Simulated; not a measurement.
# Pb4O4H4Be4, r2SCAN: a self-consistent calculation at fixed positions

Program: an electronic-structure code (development build), plane waves with its own PAW datasets. The cell is a known structure type with other elements put in, then strained and with its atoms displaced. It was generated, and needn't be a real material.

## Input

Lengths are in Å, energies in eV and positions fractional. Keys for the starting density, mixing and convergence are left out.

```yaml
crystal:
  lattice:
    - [8.808635, -0.016201, 0.050324]
    - [-0.006716, 3.632761, -0.046112]
    - [0.036897, -0.081561, 6.627903]
  atoms:
    - { symbol: Pb, position: [0.090665, 0.27805, 0.814526] }
    - { symbol: Pb, position: [0.421419, 0.214737, 0.303511] }
    - { symbol: Pb, position: [0.587981, 0.773049, 0.705563] }
    - { symbol: Pb, position: [0.913886, 0.753492, 0.217072] }
    - { symbol: O, position: [0.053053, 0.262476, 0.114272] }
    - { symbol: O, position: [0.468493, 0.245781, 0.628461] }
    - { symbol: O, position: [0.529202, 0.736332, 0.388022] }
    - { symbol: O, position: [0.949954, 0.716571, 0.887925] }
    - { symbol: H, position: [0.113035, 0.271569, 0.219025] }
    - { symbol: H, position: [0.394462, 0.266613, 0.712387] }
    - { symbol: H, position: [0.604889, 0.726628, 0.275044] }
    - { symbol: H, position: [0.890971, 0.741149, 0.757287] }
    - { symbol: Be, position: [0.816882, 0.244382, 0.557781] }
    - { symbol: Be, position: [0.682228, 0.263377, 0.058146] }
    - { symbol: Be, position: [0.320157, 0.720103, 0.928254] }
    - { symbol: Be, position: [0.185105, 0.741632, 0.452408] }
kpoints:
  mp_grid: { grid: [2, 5, 3], shift: [0.0, 0.0, 0.5] }
magnetization:
  spin_polarized: false
scf:
  occupations: { method: fermi_dirac }
  lower_state_search: "off"
hamiltonian:
  pseudopotentials: { kind: paw }
  xc: r2scan
basis:
  ecutwfc: 500
```

## Result

- Free energy: -50378.4817 eV per cell, -3148.6551 eV per atom (its zero depends on the PAW datasets)
- Energy extrapolated to zero smearing: -50378.3958 eV per cell
- Valence electrons: 92
- k-points at the start of the run: 16
- Spin: not polarised

Electrons near each atom are the smooth valence density's integral over a sphere (radii in Å: Pb 1.40, O 0.95, H 0.66, Be 1.31). The spheres may overlap, only waves up to 11 Å⁻¹ are summed, and the values aren't ionic charges.

| Atom | Electrons |
|---|---|
| Pb 1 | 12.32 |
| Pb 2 | 12.26 |
| Pb 3 | 12.24 |
| Pb 4 | 12.11 |
| O 5 | 6.09 |
| O 6 | 6.12 |
| O 7 | 6.00 |
| O 8 | 5.93 |
| H 9 | 1.34 |
| H 10 | 1.42 |
| H 11 | 1.00 |
| H 12 | 0.94 |
| Be 13 | 1.35 |
| Be 14 | 1.34 |
| Be 15 | 1.38 |
| Be 16 | 1.32 |

Long-wave Fourier components of the smooth valence density, as its integral over the cell times exp(-iG·r), in electrons:

| h k l | d, Å | Re | Im |
|---|---|---|---|
| 1 0 0 | 8.808 | -0.90 | 0.14 |
| 0 0 1 | 6.626 | 0.08 | 0.08 |
| 1 0 1 | 5.324 | 25.2 | -2.07 |
| 1 0 -1 | 5.267 | 25.6 | -0.10 |
| 2 0 0 | 4.404 | 34.8 | -0.84 |
| 2 0 1 | 3.687 | 19.4 | -3.25 |
| 2 0 -1 | 3.649 | -21.3 | -0.92 |
| 0 1 0 | 3.632 | -0.32 | 0.11 |
| 1 -1 0 | 3.362 | 16.4 | 0.15 |
| 1 1 0 | 3.354 | -25.6 | 0.82 |
| 0 0 2 | 3.313 | -25.3 | 3.09 |
| 0 1 -1 | 3.219 | -2.60 | 0.54 |
| 0 1 1 | 3.152 | -1.97 | -3.38 |
| 1 0 2 | 3.112 | 6.52 | 0.12 |

This state isn't known to be the ground state.
